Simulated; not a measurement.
# WRb2Br6, PBE: a self-consistent calculation at fixed positions

Program: an electronic-structure code (development build), plane waves with its own PAW datasets. The cell is disordered. It was generated, and needn't be a real material.

## Input

Lengths are in Å, energies in eV and positions fractional. Keys for the starting density, mixing and convergence are left out.

```yaml
crystal:
  lattice:
    - [7.117104, -0.595058, -0.063687]
    - [0.317761, 6.699036, -0.054091]
    - [0.262434, 1.465034, 6.266172]
  atoms:
    - { symbol: W, position: [0.84644, 0.605317, 0.63933] }
    - { symbol: Rb, position: [0.207771, 0.658509, 0.016359] }
    - { symbol: Rb, position: [0.560058, 0.226841, 0.031354] }
    - { symbol: Br, position: [0.827767, 0.840576, 0.190071] }
    - { symbol: Br, position: [0.220212, 0.033648, 0.463647] }
    - { symbol: Br, position: [0.483356, 0.743576, 0.412195] }
    - { symbol: Br, position: [0.921008, 0.295545, 0.364792] }
    - { symbol: Br, position: [0.08366, 0.157796, 0.957982] }
    - { symbol: Br, position: [0.659908, 0.018642, 0.608956] }
kpoints:
  mp_grid: { grid: [3, 3, 3], shift: [0.0, 0.5, 0.5] }
magnetization:
  spin_polarized: false
scf:
  occupations: { method: fermi_dirac }
  lower_state_search: "off"
hamiltonian:
  pseudopotentials: { kind: paw }
  xc: pbe
basis:
  ecutwfc: 420
```

## Result

- Free energy: -33615.5802 eV per cell, -3735.0645 eV per atom (its zero depends on the PAW datasets)
- Energy extrapolated to zero smearing: -33615.3551 eV per cell
- Valence electrons: 74
- k-points at the start of the run: 14
- Spin: not polarised

Electrons near each atom are the smooth valence density's integral over a sphere (radii in Å: W 1.40, Rb 1.40, Br 1.40). The spheres may overlap, only waves up to 11 Å⁻¹ are summed, and the values aren't ionic charges.

| Atom | Electrons |
|---|---|
| W 1 | 11.73 |
| Rb 2 | 7.46 |
| Rb 3 | 7.46 |
| Br 4 | 6.01 |
| Br 5 | 5.95 |
| Br 6 | 6.02 |
| Br 7 | 5.97 |
| Br 8 | 6.01 |
| Br 9 | 6.02 |

Long-wave Fourier components of the smooth valence density, as its integral over the cell times exp(-iG·r), in electrons:

| h k l | d, Å | Re | Im |
|---|---|---|---|
| 1 0 0 | 7.136 | 7.21 | 9.15 |
| 0 1 0 | 6.535 | 3.78 | 4.48 |
| 0 0 1 | 6.279 | -4.38 | -1.95 |
| 0 1 1 | 5.133 | -2.49 | -12.2 |
| 1 -1 0 | 4.918 | -4.15 | -3.65 |
| 1 0 1 | 4.765 | -4.60 | -7.73 |
| 1 1 0 | 4.727 | -6.97 | -3.15 |
| 1 0 -1 | 4.665 | 3.87 | -11.3 |
| 1 -1 -1 | 4.194 | -8.25 | 1.73 |
| 1 1 1 | 4.140 | 10.1 | 8.63 |
| 0 1 -1 | 4.096 | 0.65 | -2.18 |
| 1 -1 1 | 3.614 | 6.42 | -0.10 |
| 2 0 0 | 3.568 | -3.38 | 0.80 |
| 1 1 -1 | 3.494 | 9.51 | 20.6 |

This state isn't known to be the ground state.
